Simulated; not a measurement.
# Na, r2SCAN: a self-consistent calculation at fixed positions

Program: an electronic-structure code (development build), plane waves with its own PAW datasets. The system is an isolated atom, molecule or cluster in a periodic box.

## Input

Lengths are in Å, energies in eV and positions fractional. Keys for the starting density, mixing and convergence are left out.

```yaml
crystal:
  lattice:
    - [11.427673, 0.0, 0.0]
    - [0.0, 11.061663, 0.0]
    - [0.0, 0.0, 9.18899]
  atoms:
    - { symbol: Na, position: [0.655868, 0.227461, 0.002813] }
kpoints:
  mp_grid: { grid: [1, 1, 1], shift: [0.0, 0.0, 0.0] }
magnetization:
  spin_polarized: false
scf:
  occupations: { method: fermi_dirac }
  lower_state_search: "off"
hamiltonian:
  pseudopotentials: { kind: paw }
  xc: r2scan
basis:
  ecutwfc: 500
```

## Result

- Free energy: -1487.3607 eV per cell, -1487.3607 eV per atom (its zero depends on the PAW datasets)
- Energy extrapolated to zero smearing: -1487.2914 eV per cell
- Valence electrons: 9
- k-points at the start of the run: 1
- Spin: not polarised

Electrons near each atom are the smooth valence density's integral over a sphere (radii in Å: Na 1.40). The spheres may overlap, only waves up to 11 Å⁻¹ are summed, and the values aren't ionic charges.

| Atom | Electrons |
|---|---|
| Na 1 | 8.13 |

Long-wave Fourier components of the smooth valence density, as its integral over the cell times exp(-iG·r), in electrons:

| h k l | d, Å | Re | Im |
|---|---|---|---|
| 1 0 0 | 11.428 | -4.82 | 7.17 |
| 0 1 0 | 11.062 | 1.22 | -8.52 |
| 0 0 1 | 9.189 | 8.43 | -0.15 |
| 1 1 0 | 7.948 | 6.19 | 5.57 |
| 1 -1 0 | 7.948 | -7.50 | -3.62 |
| 1 0 1 | 7.161 | -4.44 | 6.87 |
| 1 0 -1 | 7.161 | -4.68 | 6.72 |
| 0 1 1 | 7.068 | 1.01 | -8.10 |
| 0 1 -1 | 7.068 | 1.30 | -8.07 |
| 1 1 1 | 6.011 | 6.01 | 5.22 |
| 1 1 -1 | 6.011 | 5.82 | 5.43 |
| 1 -1 1 | 6.011 | -7.23 | -3.33 |
| 1 -1 -1 | 6.011 | -7.11 | -3.59 |
| 2 0 0 | 5.714 | -2.99 | -7.32 |

This state isn't known to be the ground state.
